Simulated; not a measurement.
# La2Br3, a composed functional: a self-consistent calculation at fixed positions

Program: an electronic-structure code (development build), plane waves with its own PAW datasets. The cell is a known structure type with other elements put in, then strained and with its atoms displaced. It was generated, and needn't be a real material.

## Input

Lengths are in Å, energies in eV and positions fractional. Keys for the starting density, mixing and convergence are left out.

```yaml
crystal:
  lattice:
    - [4.894101, 0.003013, -0.004666]
    - [-2.444441, 4.226489, -0.002599]
    - [-0.007267, -0.008869, 7.629582]
  atoms:
    - { symbol: La, position: [0.337974, 0.65214, 0.250896] }
    - { symbol: La, position: [0.684533, 0.33415, 0.751175] }
    - { symbol: Br, position: [0.249029, 0.257023, 0.997444] }
    - { symbol: Br, position: [0.738492, 0.98728, 0.003128] }
    - { symbol: Br, position: [0.985507, 0.741046, 0.999814] }
kpoints:
  mp_grid: { grid: [4, 4, 3], shift: [0.0, 0.5, 0.5] }
magnetization:
  spin_polarized: false
scf:
  occupations: { method: fermi_dirac }
  lower_state_search: "off"
hamiltonian:
  pseudopotentials: { kind: paw }
  xc: { exchange: { slater: 0.42, pbe: 0.58 }, correlation: vwn5 }
basis:
  ecutwfc: 420
```

## Result

- Free energy: -20727.9765 eV per cell, -4145.5953 eV per atom (its zero depends on the PAW datasets)
- Energy extrapolated to zero smearing: -20727.8791 eV per cell
- Valence electrons: 43
- k-points at the start of the run: 24
- Spin: not polarised

Electrons near each atom are the smooth valence density's integral over a sphere (radii in Å: La 1.40, Br 1.40). The spheres may overlap, only waves up to 11 Å⁻¹ are summed, and the values aren't ionic charges.

| Atom | Electrons |
|---|---|
| La 1 | 8.41 |
| La 2 | 8.40 |
| Br 3 | 7.01 |
| Br 4 | 7.13 |
| Br 5 | 7.09 |

Long-wave Fourier components of the smooth valence density, as its integral over the cell times exp(-iG·r), in electrons:

| h k l | d, Å | Re | Im |
|---|---|---|---|
| 0 0 1 | 7.630 | 18.3 | -0.01 |
| 1 0 0 | 4.238 | -1.76 | 0.80 |
| 1 -1 0 | 4.234 | -1.60 | 0.93 |
| 0 1 0 | 4.228 | -2.89 | 0.05 |
| 0 0 2 | 3.815 | 0.96 | 0.13 |
| 1 0 -1 | 3.709 | 12.9 | -0.31 |
| 1 -1 -1 | 3.703 | -5.72 | 1.17 |
| 0 1 -1 | 3.702 | -5.97 | -0.08 |
| 1 -1 1 | 3.701 | 13.3 | -0.87 |
| 1 0 1 | 3.700 | -6.14 | 1.10 |
| 0 1 1 | 3.695 | 12.4 | 0.53 |
| 1 0 -2 | 2.839 | 5.75 | -0.05 |
| 0 1 -2 | 2.836 | 5.92 | 0.52 |
| 1 -1 -2 | 2.835 | 5.90 | -0.31 |

This state isn't known to be the ground state.
